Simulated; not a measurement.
# Pd2W2O8, r2SCAN: a self-consistent calculation at fixed positions

Program: an electronic-structure code (development build), plane waves with its own PAW datasets. The cell is a slab in vacuum. It was generated, and needn't be a real material.

## Input

Lengths are in Å, energies in eV and positions fractional. Keys for the starting density, mixing and convergence are left out.

```yaml
crystal:
  lattice:
    - [4.699817, 0.0, 0.0]
    - [0.866988, 5.863771, 0.0]
    - [0.0, 0.0, 21.29502138]
  atoms:
    - { symbol: Pd, position: [0.432357, 0.615196, 0.58958195] }
    - { symbol: Pd, position: [0.480646, 0.325759, 0.4847243] }
    - { symbol: W, position: [0.967358, 0.133651, 0.60084567] }
    - { symbol: W, position: [0.95705, 0.808313, 0.4691659] }
    - { symbol: O, position: [0.211362, 0.340628, 0.39915433] }
    - { symbol: O, position: [0.735532, 0.624487, 0.43917908] }
    - { symbol: O, position: [0.234691, 0.85288, 0.40285327] }
    - { symbol: O, position: [0.785671, 0.111439, 0.43632502] }
    - { symbol: O, position: [0.702162, 0.353655, 0.55928608] }
    - { symbol: O, position: [0.211441, 0.579405, 0.50736434] }
    - { symbol: O, position: [0.749069, 0.856171, 0.54681253] }
    - { symbol: O, position: [0.188468, 0.059647, 0.51879577] }
kpoints:
  mp_grid: { grid: [4, 3, 1], shift: [0.5, 0.5, 0.0] }
magnetization:
  spin_polarized: false
scf:
  occupations: { method: cold, width: 0.2565 }
  lower_state_search: "off"
hamiltonian:
  pseudopotentials: { kind: paw }
  xc: r2scan
efield:
  axis: 3
  dipole_correction: true
  amplitude: -0.286
basis:
  ecutwfc: 500
```

## Result

- Free energy: -39293.0547 eV per cell, -3274.4212 eV per atom (its zero depends on the PAW datasets)
- Energy extrapolated to zero smearing: -39293.0628 eV per cell
- Valence electrons: 112
- k-points at the start of the run: 6
- Spin: not polarised

Electrons near each atom are the smooth valence density's integral over a sphere (radii in Å: Pd 1.40, W 1.40, O 0.95). The spheres may overlap, only waves up to 11 Å⁻¹ are summed, and the values aren't ionic charges.

| Atom | Electrons |
|---|---|
| Pd 1 | 17.22 |
| Pd 2 | 17.53 |
| W 3 | 12.21 |
| W 4 | 13.58 |
| O 5 | 5.15 |
| O 6 | 5.70 |
| O 7 | 5.40 |
| O 8 | 5.54 |
| O 9 | 5.78 |
| O 10 | 5.85 |
| O 11 | 5.65 |
| O 12 | 5.54 |

Long-wave Fourier components of the smooth valence density, as its integral over the cell times exp(-iG·r), in electrons:

| h k l | d, Å | Re | Im |
|---|---|---|---|
| 0 0 1 | 21.295 | -101 | 6.56 |
| 0 0 2 | 10.648 | 73.1 | -9.54 |
| 0 0 3 | 7.098 | -38.1 | 7.48 |
| 0 1 0 | 5.864 | -6.36 | -0.57 |
| 0 1 1 | 5.653 | 6.36 | -1.68 |
| 0 1 -1 | 5.653 | 5.73 | 2.65 |
| 0 0 4 | 5.324 | 7.50 | -1.59 |
| 0 1 2 | 5.136 | -5.34 | 3.40 |
| 0 1 -2 | 5.136 | -4.79 | -4.38 |
| 1 0 0 | 4.649 | -4.11 | -2.70 |
| 1 0 1 | 4.542 | 2.24 | -1.80 |
| 1 0 -1 | 4.542 | 6.52 | 4.89 |
| 0 1 3 | 4.521 | 3.32 | -3.48 |
| 0 1 -3 | 4.521 | 3.58 | 5.77 |

This state isn't known to be the ground state.
